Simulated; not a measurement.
# Al3Zn2Li3Cu, PBE: a self-consistent calculation at fixed positions

Program: an electronic-structure code (development build), plane waves with its own PAW datasets. The cell is a crystal's, with a point defect. It was generated, and needn't be a real material.

## Input

Lengths are in Å, energies in eV and positions fractional. Keys for the starting density, mixing and convergence are left out.

```yaml
crystal:
  lattice:
    - [2.052403, 3.567254, -0.00472]
    - [-2.062763, 3.573236, 0.010238]
    - [-0.03275, 0.006975, 9.012679]
  atoms:
    - { symbol: Al, position: [0.050246, 0.965536, 0.999774] }
    - { symbol: Zn, position: [0.013494, 0.981393, 0.297022] }
    - { symbol: Zn, position: [0.088879, 0.98814, 0.711363] }
    - { symbol: Li, position: [0.333462, 0.274855, 0.502302] }
    - { symbol: Cu, position: [0.673208, 0.686767, 0.027236] }
    - { symbol: Li, position: [0.2979, 0.429126, 0.182164] }
    - { symbol: Li, position: [0.369034, 0.299711, 0.834693] }
    - { symbol: Al, position: [0.673046, 0.659479, 0.327271] }
    - { symbol: Al, position: [0.727138, 0.599734, 0.630286] }
kpoints:
  mp_grid: { grid: [5, 5, 2], shift: [0.0, 0.0, 0.0] }
magnetization:
  spin_polarized: false
scf:
  occupations: { method: fermi_dirac, width: 0.1271 }
hamiltonian:
  pseudopotentials: { kind: paw }
  xc: pbe
basis:
  ecutwfc: 420
```

## Result

- Free energy: -15489.2933 eV per cell, -1721.0326 eV per atom (its zero depends on the PAW datasets)
- Energy extrapolated to zero smearing: -15489.2049 eV per cell
- Valence electrons: 61
- k-points at the start of the run: 26
- Spin: not polarised

Electrons near each atom are the smooth valence density's integral over a sphere (radii in Å: Al 1.40, Zn 1.40, Li 1.40, Cu 1.40). The spheres may overlap, only waves up to 11 Å⁻¹ are summed, and the values aren't ionic charges.

| Atom | Electrons |
|---|---|
| Al 1 | 2.31 |
| Zn 2 | 11.57 |
| Zn 3 | 11.52 |
| Li 4 | 2.91 |
| Cu 5 | 18.65 |
| Li 6 | 3.20 |
| Li 7 | 2.91 |
| Al 8 | 2.32 |
| Al 9 | 2.18 |

Long-wave Fourier components of the smooth valence density, as its integral over the cell times exp(-iG·r), in electrons:

| h k l | d, Å | Re | Im |
|---|---|---|---|
| 0 0 1 | 9.012 | 11.4 | -3.46 |
| 0 0 2 | 4.506 | -1.33 | -4.74 |
| 1 1 0 | 3.570 | 4.50 | -12.6 |
| 0 1 0 | 3.570 | 9.09 | 12.8 |
| 1 0 0 | 3.561 | 6.97 | 4.26 |
| 0 1 1 | 3.327 | -6.03 | 15.8 |
| 1 1 1 | 3.321 | -9.41 | -9.21 |
| 1 0 -1 | 3.318 | -16.1 | 14.1 |
| 1 1 -1 | 3.317 | -14.5 | -9.71 |
| 0 1 -1 | 3.311 | -13.9 | 11.4 |
| 1 0 1 | 3.305 | -4.66 | 13.4 |
| 0 0 3 | 3.004 | 20.7 | -7.04 |
| 0 1 2 | 2.808 | -12.5 | 13.8 |
| 1 0 -2 | 2.801 | -20.8 | 13.3 |

This state isn't known to be the ground state.
